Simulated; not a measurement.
# Tl2Y4S2O6, a composed functional: a self-consistent calculation at fixed positions

Program: an electronic-structure code (development build), plane waves with its own PAW datasets. The cell is a known structure type with other elements put in, then strained and with its atoms displaced. It was generated, and needn't be a real material.

## Input

Lengths are in Å, energies in eV and positions fractional. Keys for the starting density, mixing and convergence are left out.

```yaml
crystal:
  lattice:
    - [3.796454, 0.036915, 0.036641]
    - [-1.866257, 3.175956, -0.006672]
    - [0.17578, 0.064525, 18.274141]
  atoms:
    - { symbol: Tl, position: [0.670804, 0.344792, 0.751293] }
    - { symbol: Tl, position: [0.327658, 0.660754, 0.253203] }
    - { symbol: "Y", position: [0.324847, 0.653544, 0.610344] }
    - { symbol: "Y", position: [0.67501, 0.366636, 0.109625] }
    - { symbol: "Y", position: [0.33893, 0.672915, 0.890264] }
    - { symbol: "Y", position: [0.646148, 0.332742, 0.394789] }
    - { symbol: S, position: [0.987519, 0.002756, 0.502314] }
    - { symbol: S, position: [0.010553, 0.009694, 0.996527] }
    - { symbol: O, position: [0.646958, 0.301117, 0.636246] }
    - { symbol: O, position: [0.332598, 0.667866, 0.135013] }
    - { symbol: O, position: [0.672619, 0.339762, 0.868224] }
    - { symbol: O, position: [0.333698, 0.665709, 0.365593] }
    - { symbol: O, position: [0.332047, 0.668426, 0.750643] }
    - { symbol: O, position: [0.667283, 0.341187, 0.250337] }
kpoints:
  mp_grid: { grid: [6, 6, 1], shift: [0.0, 0.5, 0.5] }
magnetization:
  spin_polarized: false
scf:
  occupations: { method: fermi_dirac }
  lower_state_search: "off"
hamiltonian:
  pseudopotentials: { kind: paw }
  xc: { exchange: { slater: 0.55, b88: 0.45 }, correlation: lda }
basis:
  ecutwfc: 420
```

## Result

- Free energy: -43146.4960 eV per cell, -3081.8926 eV per atom (its zero depends on the PAW datasets)
- Energy extrapolated to zero smearing: -43146.4462 eV per cell
- Valence electrons: 118
- k-points at the start of the run: 18
- Spin: not polarised

Electrons near each atom are the smooth valence density's integral over a sphere (radii in Å: Tl 1.40, Y 1.40, S 1.32, O 0.95). The spheres may overlap, only waves up to 11 Å⁻¹ are summed, and the values aren't ionic charges.

| Atom | Electrons |
|---|---|
| Tl 1 | 11.75 |
| Tl 2 | 11.76 |
| Y 3 | 9.02 |
| Y 4 | 8.99 |
| Y 5 | 9.03 |
| Y 6 | 8.99 |
| S 7 | 5.42 |
| S 8 | 5.41 |
| O 9 | 5.80 |
| O 10 | 5.78 |
| O 11 | 5.80 |
| O 12 | 5.80 |
| O 13 | 5.71 |
| O 14 | 5.71 |

Long-wave Fourier components of the smooth valence density, as its integral over the cell times exp(-iG·r), in electrons:

| h k l | d, Å | Re | Im |
|---|---|---|---|
| 0 0 1 | 18.271 | -0.18 | 0.46 |
| 0 0 2 | 9.136 | -19.2 | 0.74 |
| 0 0 3 | 6.090 | 0.04 | 0.29 |
| 0 0 4 | 4.568 | -9.79 | 0.46 |
| 0 0 5 | 3.654 | -0.80 | -0.22 |
| 1 0 0 | 3.291 | -27.5 | -0.57 |
| 1 0 1 | 3.251 | -4.00 | 0.60 |
| 1 -1 0 | 3.235 | -25.5 | -0.47 |
| 1 0 -1 | 3.228 | 5.64 | 0.59 |
| 0 1 0 | 3.194 | -28.2 | 0.30 |
| 1 -1 1 | 3.193 | 4.31 | -1.71 |
| 1 -1 -1 | 3.179 | -3.91 | 0.22 |
| 0 1 1 | 3.150 | 4.11 | 1.94 |
| 0 1 -1 | 3.143 | -5.94 | -0.17 |

This state isn't known to be the ground state.
